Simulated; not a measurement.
# SrFeO2, a composed functional: a self-consistent calculation at fixed positions

Program: an electronic-structure code (development build), plane waves with its own PAW datasets. The cell matches entry 4124111 of the Crystallography Open Database, at 1.047 times its volume per atom.

## Input

Lengths are in Å, energies in eV and positions fractional. Keys for the starting density, mixing and convergence are left out.

```yaml
crystal:
  lattice:
    - [4.052388, 0.0, 0.0]
    - [0.0, 4.052388, 0.0]
    - [0.0, 0.0, 3.528196]
  atoms:
    - { symbol: Sr, position: [0.5, 0.5, 0.5] }
    - { symbol: Fe, position: [0.0, 0.0, 0.0], spin: 4.0 }
    - { symbol: O, position: [0.5, 0.0, 0.0] }
    - { symbol: O, position: [0.0, 0.5, 0.0] }
kpoints:
  mp_grid: { grid: [3, 3, 3], shift: [0, 0, 0] }
magnetization:
  spin_polarized: true
scf:
  occupations: { method: gaussian, width: 0.0333 }
hamiltonian:
  pseudopotentials: { kind: paw }
  xc: { preset: r2scan0, exx: 0.366 }
basis:
  ecutwfc: 500
```

## Result

The hybrid ran on the mesh above. Its free energy and density were then corrected to a 5×5×5 mesh, by adding the change that an r2SCAN run showed between the two meshes.

- Free energy: -9178.3125 eV per cell, -2294.5781 eV per atom (its zero depends on the PAW datasets)
- Valence electrons: 38
- k-points at the start of the run: 6
- Spin: collinear
- Total spin moment of the cell: about 3.8 μB

Electrons near each atom are the smooth valence density's integral over a sphere (radii in Å: Sr 1.40, Fe 1.40, O 0.95). The spheres may overlap, only waves up to 11 Å⁻¹ are summed, and the values aren't ionic charges. The spin moments are the program's own, from other spheres that don't overlap.

| Atom | Electrons | Spin moment, μB |
|---|---|---|
| Sr 1 | 8.04 | -0.01 |
| Fe 2 | 15.52 | 3.58 |
| O 3 | 5.74 | 0.13 |
| O 4 | 5.74 | 0.13 |

Long-wave Fourier components of the smooth valence density, as its integral over the cell times exp(-iG·r), in electrons:

| h k l | d, Å | Re | Im |
|---|---|---|---|
| 0 1 0 | 4.052 | 6.63 | 0.00 |
| 1 0 0 | 4.052 | 6.63 | 0.00 |
| 0 0 1 | 3.528 | 16.7 | 0.00 |
| 1 1 0 | 2.865 | 6.50 | 0.00 |
| 1 -1 0 | 2.865 | 6.50 | 0.00 |
| 0 1 1 | 2.661 | 14.4 | 0.00 |
| 0 1 -1 | 2.661 | 14.4 | 0.00 |
| 1 0 1 | 2.661 | 14.4 | 0.00 |
| 1 0 -1 | 2.661 | 14.4 | 0.00 |
| 1 1 1 | 2.224 | -0.68 | 0.00 |
| 1 1 -1 | 2.224 | -0.68 | 0.00 |
| 1 -1 1 | 2.224 | -0.68 | 0.00 |
| 1 -1 -1 | 2.224 | -0.68 | 0.00 |
| 0 2 0 | 2.026 | 17.3 | 0.00 |

This state isn't known to be the ground state. A hybrid can settle in a wrong state on a partly filled d or f shell, so these values are doubtful.
